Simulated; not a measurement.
# K2La2O4, r2SCAN: a self-consistent calculation at fixed positions

Program: an electronic-structure code (development build), plane waves with its own PAW datasets. The cell is a slab in vacuum. It was generated, and needn't be a real material.

## Input

Lengths are in Å, energies in eV and positions fractional. Keys for the starting density, mixing and convergence are left out.

```yaml
crystal:
  lattice:
    - [3.687938, 0.0, 0.0]
    - [-1.844178, -6.302573, 0.0]
    - [0.0, 0.0, 18.389633]
  atoms:
    - { symbol: K, position: [0.798255, 0.022819, 0.067314] }
    - { symbol: K, position: [0.392153, 0.120655, 0.23541] }
    - { symbol: La, position: [0.124437, 0.580065, 0.156415] }
    - { symbol: La, position: [0.615171, 0.663354, 0.323271] }
    - { symbol: O, position: [0.172172, 0.72918, 0.025083] }
    - { symbol: O, position: [0.708226, 0.819712, 0.190796] }
    - { symbol: O, position: [0.506053, 0.328888, 0.09848] }
    - { symbol: O, position: [0.996969, 0.424811, 0.276101] }
kpoints:
  mp_grid: { grid: [5, 3, 1], shift: [0.0, 0.0, 0.0] }
magnetization:
  spin_polarized: false
scf:
  occupations: { method: fermi_dirac }
  lower_state_search: "off"
hamiltonian:
  pseudopotentials: { kind: paw }
  xc: r2scan
basis:
  ecutwfc: 500
```

## Result

- Free energy: -17891.0333 eV per cell, -2236.3792 eV per atom (its zero depends on the PAW datasets)
- Energy extrapolated to zero smearing: -17890.8797 eV per cell
- Valence electrons: 64
- k-points at the start of the run: 8
- Spin: not polarised

Electrons near each atom are the smooth valence density's integral over a sphere (radii in Å: K 1.40, La 1.40, O 0.95). The spheres may overlap, only waves up to 11 Å⁻¹ are summed, and the values aren't ionic charges.

| Atom | Electrons |
|---|---|
| K 1 | 7.89 |
| K 2 | 7.90 |
| La 3 | 8.20 |
| La 4 | 8.14 |
| O 5 | 5.34 |
| O 6 | 5.63 |
| O 7 | 5.49 |
| O 8 | 5.62 |

Long-wave Fourier components of the smooth valence density, as the integral over the cell of the density times exp(-iG·r), in electrons:

| h k l | d, Å | Re | Im |
|---|---|---|---|
| 0 0 1 | 18.390 | 22.2 | -46.5 |
| 0 0 2 | 9.195 | -14.4 | -18.5 |
| 0 1 0 | 6.303 | -4.83 | 8.04 |
| 0 0 3 | 6.130 | 1.24 | -0.44 |
| 0 1 1 | 5.962 | 7.75 | 7.16 |
| 0 1 -1 | 5.962 | -0.33 | -4.18 |
| 0 1 2 | 5.199 | 3.66 | -2.45 |
| 0 1 -2 | 5.199 | 8.00 | 4.90 |
| 0 0 4 | 4.597 | 3.81 | -10.5 |
| 0 1 3 | 4.394 | -0.72 | 2.12 |
| 0 1 -3 | 4.394 | -2.12 | 5.63 |
| 0 1 4 | 3.714 | 2.61 | 1.26 |
| 0 1 -4 | 3.714 | 8.03 | -2.55 |
| 0 0 5 | 3.678 | -3.86 | -7.29 |

This state isn't known to be the ground state.
